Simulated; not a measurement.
# Mn2Sn2Sr2, PBE: a self-consistent calculation at fixed positions

Program: an electronic-structure code (development build), plane waves with its own PAW datasets. The cell is strained, with displaced atoms. It was generated, and needn't be a real material.

## Input

Lengths are in Å, energies in eV and positions fractional. Keys for the starting density, mixing and convergence are left out.

```yaml
crystal:
  lattice:
    - [4.821493, 0.000412, -0.044278]
    - [0.000412, 4.807084, -0.028346]
    - [-0.07359, -0.04711, 8.077156]
  atoms:
    - { symbol: Mn, position: [0.042181, 0.051935, 0.962787] }
    - { symbol: Mn, position: [0.47446, 0.482449, 0.002219] }
    - { symbol: Sn, position: [0.016907, 0.451598, 0.678785] }
    - { symbol: Sn, position: [0.494598, 0.93473, 0.326733] }
    - { symbol: Sr, position: [0.018989, 0.510899, 0.208616] }
    - { symbol: Sr, position: [0.520831, 0.01438, 0.796884] }
kpoints:
  mp_grid: { grid: [4, 4, 3], shift: [0.5, 0.5, 0.0] }
magnetization:
  spin_polarized: false
scf:
  occupations: { method: fermi_dirac }
  lower_state_search: "off"
hamiltonian:
  pseudopotentials: { kind: paw }
  xc: pbe
basis:
  ecutwfc: 420
```

## Result

- Free energy: -26928.1016 eV per cell, -4488.0169 eV per atom (its zero depends on the PAW datasets)
- Energy extrapolated to zero smearing: -26927.8581 eV per cell
- Valence electrons: 78
- k-points at the start of the run: 24
- Spin: not polarised

Electrons near each atom are the smooth valence density's integral over a sphere (radii in Å: Mn 1.40, Sn 1.40, Sr 1.40). The spheres may overlap, only waves up to 11 Å⁻¹ are summed, and the values aren't ionic charges.

| Atom | Electrons |
|---|---|
| Mn 1 | 14.12 |
| Mn 2 | 14.08 |
| Sn 3 | 12.07 |
| Sn 4 | 12.06 |
| Sr 5 | 8.13 |
| Sr 6 | 8.21 |

Long-wave Fourier components of the smooth valence density, as its integral over the cell times exp(-iG·r), in electrons:

| h k l | d, Å | Re | Im |
|---|---|---|---|
| 0 0 1 | 8.076 | 21.3 | 3.22 |
| 1 0 0 | 4.821 | -0.33 | -6.92 |
| 0 1 0 | 4.807 | -1.01 | -4.62 |
| 1 0 -1 | 4.173 | -0.36 | -13.6 |
| 0 1 -1 | 4.152 | -9.05 | -3.68 |
| 0 1 1 | 4.109 | 7.42 | -7.97 |
| 1 0 1 | 4.106 | -0.60 | 4.68 |
| 0 0 2 | 4.038 | 0.32 | 5.91 |
| 1 1 0 | 3.404 | -7.19 | -6.73 |
| 1 -1 0 | 3.404 | -4.84 | 8.62 |
| 1 1 -1 | 3.161 | 23.8 | -1.31 |
| 1 -1 -1 | 3.142 | 25.6 | -3.87 |
| 1 -1 1 | 3.131 | 24.8 | 0.81 |
| 1 0 -2 | 3.124 | -2.08 | 9.97 |

This state isn't known to be the ground state.
